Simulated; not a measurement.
# Cl8Ti2, PBE0: a self-consistent calculation at fixed positions

Program: an electronic-structure code (development build), plane waves with its own PAW datasets. The cell is a known structure type with other elements put in, at an estimated volume. It was generated, and needn't be a real material.

## Input

Lengths are in Å, energies in eV and positions fractional. Keys for the starting density, mixing and convergence are left out.

```yaml
crystal:
  lattice:
    - [5.721425, 3.495272, 0.0]
    - [5.721425, -3.495272, 0.0]
    - [0.06736, 0.0, -5.93747]
  atoms:
    - { symbol: Cl, position: [0.25769, 0.99429, 0.6023] }
    - { symbol: Cl, position: [0.00571, 0.74231, 0.8977] }
    - { symbol: Cl, position: [0.74231, 0.00571, 0.3977] }
    - { symbol: Cl, position: [0.99429, 0.25769, 0.1023] }
    - { symbol: Cl, position: [0.49573, 0.27109, 0.92442] }
    - { symbol: Cl, position: [0.72891, 0.50427, 0.57558] }
    - { symbol: Cl, position: [0.50427, 0.72891, 0.07558] }
    - { symbol: Cl, position: [0.27109, 0.49573, 0.42442] }
    - { symbol: Ti, position: [0.3392, 0.6608, 0.75] }
    - { symbol: Ti, position: [0.6608, 0.3392, 0.25] }
kpoints:
  mp_grid: { grid: [2, 2, 2], shift: [0, 0, 0] }
magnetization:
  spin_polarized: false
scf:
  occupations: { method: fermi_dirac }
hamiltonian:
  pseudopotentials: { kind: paw }
  xc: pbe0
basis:
  ecutwfc: 420
```

## Result

The hybrid ran on the mesh above. Its free energy and density were then corrected to a 3×3×3 mesh, by adding the change that a PBE run showed between the two meshes.

- Free energy: -13657.2759 eV per cell, -1365.7276 eV per atom (its zero depends on the PAW datasets)
- Valence electrons: 80
- k-points at the start of the run: 6
- Spin: not polarised

Electrons near each atom are the smooth valence density's integral over a sphere (radii in Å: Cl 1.28, Ti 1.40). The spheres may overlap, only waves up to 11 Å⁻¹ are summed, and the values aren't ionic charges.

| Atom | Electrons |
|---|---|
| Cl 1 | 6.22 |
| Cl 2 | 6.22 |
| Cl 3 | 6.22 |
| Cl 4 | 6.22 |
| Cl 5 | 6.25 |
| Cl 6 | 6.25 |
| Cl 7 | 6.25 |
| Cl 8 | 6.25 |
| Ti 9 | 10.97 |
| Ti 10 | 10.97 |

Long-wave Fourier components of the smooth valence density, as the integral over the cell of the density times exp(-iG·r), in electrons:

| h k l | d, Å | Re | Im |
|---|---|---|---|
| 0 1 0 | 5.965 | -12.7 | 0.00 |
| 1 0 0 | 5.965 | -12.7 | 0.00 |
| 1 1 0 | 5.721 | 22.1 | 0.00 |
| 0 1 1 | 4.221 | -17.4 | 0.00 |
| 1 0 1 | 4.221 | 17.4 | 0.00 |
| 0 1 -1 | 4.196 | 15.8 | 0.00 |
| 1 0 -1 | 4.196 | -15.8 | 0.00 |
| 1 -1 0 | 3.495 | -5.82 | 0.00 |
| 1 2 0 | 3.348 | -8.65 | 0.00 |
| 2 1 0 | 3.348 | -8.65 | 0.00 |
| 1 -1 1 | 3.012 | 1.95 | 0.00 |
| 1 -1 -1 | 3.012 | -1.95 | 0.00 |
| 0 2 0 | 2.983 | -5.87 | 0.00 |
| 2 0 0 | 2.983 | -5.87 | 0.00 |

This state isn't known to be the ground state.
